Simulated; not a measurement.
# C4O4, r2SCAN: a self-consistent calculation at fixed positions

Program: an electronic-structure code (development build), plane waves with its own PAW datasets. The cell is strained, with displaced atoms. It was generated, and needn't be a real material.

## Input

Lengths are in Å, energies in eV and positions fractional. Keys for the starting density, mixing and convergence are left out.

```yaml
crystal:
  lattice:
    - [5.83500321, -0.06244692, -0.03571098]
    - [-0.06244692, 5.83502013, -0.06596312]
    - [-0.03571098, -0.06596312, 5.84727248]
  atoms:
    - { symbol: C, position: [0.96290846, 0.95428094, 0.95788793] }
    - { symbol: C, position: [0.53874148, 0.04643764, 0.46494694] }
    - { symbol: C, position: [0.45663317, 0.54331736, 0.04285912] }
    - { symbol: C, position: [0.03177313, 0.44656706, 0.54285162] }
    - { symbol: O, position: [0.06922462, 0.05226248, 0.06057482] }
    - { symbol: O, position: [0.43642513, 0.94386841, 0.56957619] }
    - { symbol: O, position: [0.56307769, 0.43869858, 0.93558471] }
    - { symbol: O, position: [0.93593073, 0.56292586, 0.43851717] }
kpoints:
  mp_grid: { grid: [3, 3, 3], shift: [0.5, 0.5, 0.5] }
magnetization:
  spin_polarized: false
scf:
  occupations: { method: fermi_dirac }
  lower_state_search: "off"
hamiltonian:
  pseudopotentials: { kind: paw }
  xc: r2scan
basis:
  ecutwfc: 500
```

## Result

- Free energy: -3271.7885 eV per cell, -408.9736 eV per atom (its zero depends on the PAW datasets)
- Energy extrapolated to zero smearing: -3271.7885 eV per cell
- Valence electrons: 40
- k-points at the start of the run: 14
- Spin: not polarised

Electrons near each atom are the smooth valence density's integral over a sphere (radii in Å: C 1.06, O 0.95). The spheres may overlap, only waves up to 11 Å⁻¹ are summed, and the values aren't ionic charges.

| Atom | Electrons |
|---|---|
| C 1 | 5.43 |
| C 2 | 5.23 |
| C 3 | 5.05 |
| C 4 | 5.01 |
| O 5 | 6.26 |
| O 6 | 6.18 |
| O 7 | 6.12 |
| O 8 | 6.11 |

Long-wave Fourier components of the smooth valence density, as its integral over the cell times exp(-iG·r), in electrons:

| h k l | d, Å | Re | Im |
|---|---|---|---|
| 0 0 1 | 5.846 | 0.05 | 0.53 |
| 1 0 0 | 5.834 | -0.01 | -0.13 |
| 0 1 0 | 5.833 | 0.26 | -0.03 |
| 0 1 -1 | 4.177 | -0.12 | -3.54 |
| 1 -1 0 | 4.170 | 0.04 | -5.17 |
| 1 0 -1 | 4.156 | 0.02 | 3.81 |
| 1 0 1 | 4.104 | -0.14 | -4.72 |
| 0 1 1 | 4.083 | 0.28 | -2.94 |
| 1 1 0 | 4.081 | 0.01 | -4.36 |
| 1 -1 1 | 3.407 | 23.3 | -1.11 |
| 1 1 -1 | 3.386 | 23.2 | -0.31 |
| 1 -1 -1 | 3.383 | 23.3 | 0.75 |
| 1 1 1 | 3.308 | 23.3 | 0.65 |
| 0 0 2 | 2.923 | 19.0 | -0.33 |

This state isn't known to be the ground state.
